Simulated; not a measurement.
# LiS3Fe2, r2SCAN: a self-consistent calculation at fixed positions

Program: an electronic-structure code (development build), plane waves with its own PAW datasets. The cell is a known structure type with other elements put in, at an estimated volume. It was generated, and needn't be a real material.

## Input

Lengths are in Å, energies in eV and positions fractional. Keys for the starting density, mixing and convergence are left out.

```yaml
crystal:
  lattice:
    - [3.42202258, 0.0, 0.0]
    - [-1.71101129, 2.96355934, 0.0]
    - [0.0, 0.0, 8.73531074]
  atoms:
    - { symbol: Li, position: [0.0, 0.0, 0.5] }
    - { symbol: S, position: [0.33333, 0.66667, 0.665] }
    - { symbol: S, position: [0.66667, 0.33333, 0.335] }
    - { symbol: S, position: [0.0, 0.0, 0.0] }
    - { symbol: Fe, position: [0.33333, 0.66667, 0.1647] }
    - { symbol: Fe, position: [0.66667, 0.33333, 0.8353] }
kpoints:
  mp_grid: { grid: [6, 6, 2], shift: [0.0, 0.0, 0.5] }
magnetization:
  spin_polarized: true
scf:
  occupations: { method: fermi_dirac, width: 0.0122 }
hamiltonian:
  pseudopotentials: { kind: paw }
  xc: r2scan
basis:
  ecutwfc: 500
```

## Result

- Free energy: -11898.2848 eV per cell, -1983.0475 eV per atom (its zero depends on the PAW datasets)
- Energy extrapolated to zero smearing: -11898.2839 eV per cell
- Valence electrons: 53
- k-points at the start of the run: 36 (the crystal's symmetry wasn't imposed)
- Spin: collinear
- Total spin moment of the cell: about 0.0 μB

Electrons near each atom are the smooth valence density's integral over a sphere (radii in Å: Li 1.40, S 1.32, Fe 1.40). The spheres may overlap, only waves up to 11 Å⁻¹ are summed, and the values aren't ionic charges. The spin moments are the program's own, from other spheres that don't overlap.

| Atom | Electrons | Spin moment, μB |
|---|---|---|
| Li 1 | 3.06 | 0.00 |
| S 2 | 5.45 | -0.28 |
| S 3 | 5.45 | 0.28 |
| S 4 | 5.62 | 0.00 |
| Fe 5 | 15.31 | 3.53 |
| Fe 6 | 15.31 | -3.53 |

Long-wave Fourier components of the smooth valence density, as its integral over the cell times exp(-iG·r), in electrons:

| h k l | d, Å | Re | Im |
|---|---|---|---|
| 0 0 1 | 8.735 | 12.6 | 0.00 |
| 0 0 2 | 4.368 | -10.4 | 0.00 |
| 0 1 0 | 2.964 | -9.41 | 0.00 |
| 1 0 0 | 2.964 | -9.41 | 0.00 |
| 1 -1 0 | 2.964 | -9.41 | 0.00 |
| 0 0 3 | 2.912 | -16.4 | 0.00 |
| 0 1 1 | 2.806 | 8.87 | 0.00 |
| 0 1 -1 | 2.806 | -16.5 | 0.00 |
| 1 0 1 | 2.806 | -16.5 | 0.00 |
| 1 0 -1 | 2.806 | 8.87 | 0.00 |
| 1 -1 1 | 2.806 | 8.87 | 0.00 |
| 1 -1 -1 | 2.806 | -16.5 | 0.00 |
| 0 1 2 | 2.452 | 26.6 | 0.00 |
| 0 1 -2 | 2.452 | -8.73 | 0.00 |

This state isn't known to be the ground state.
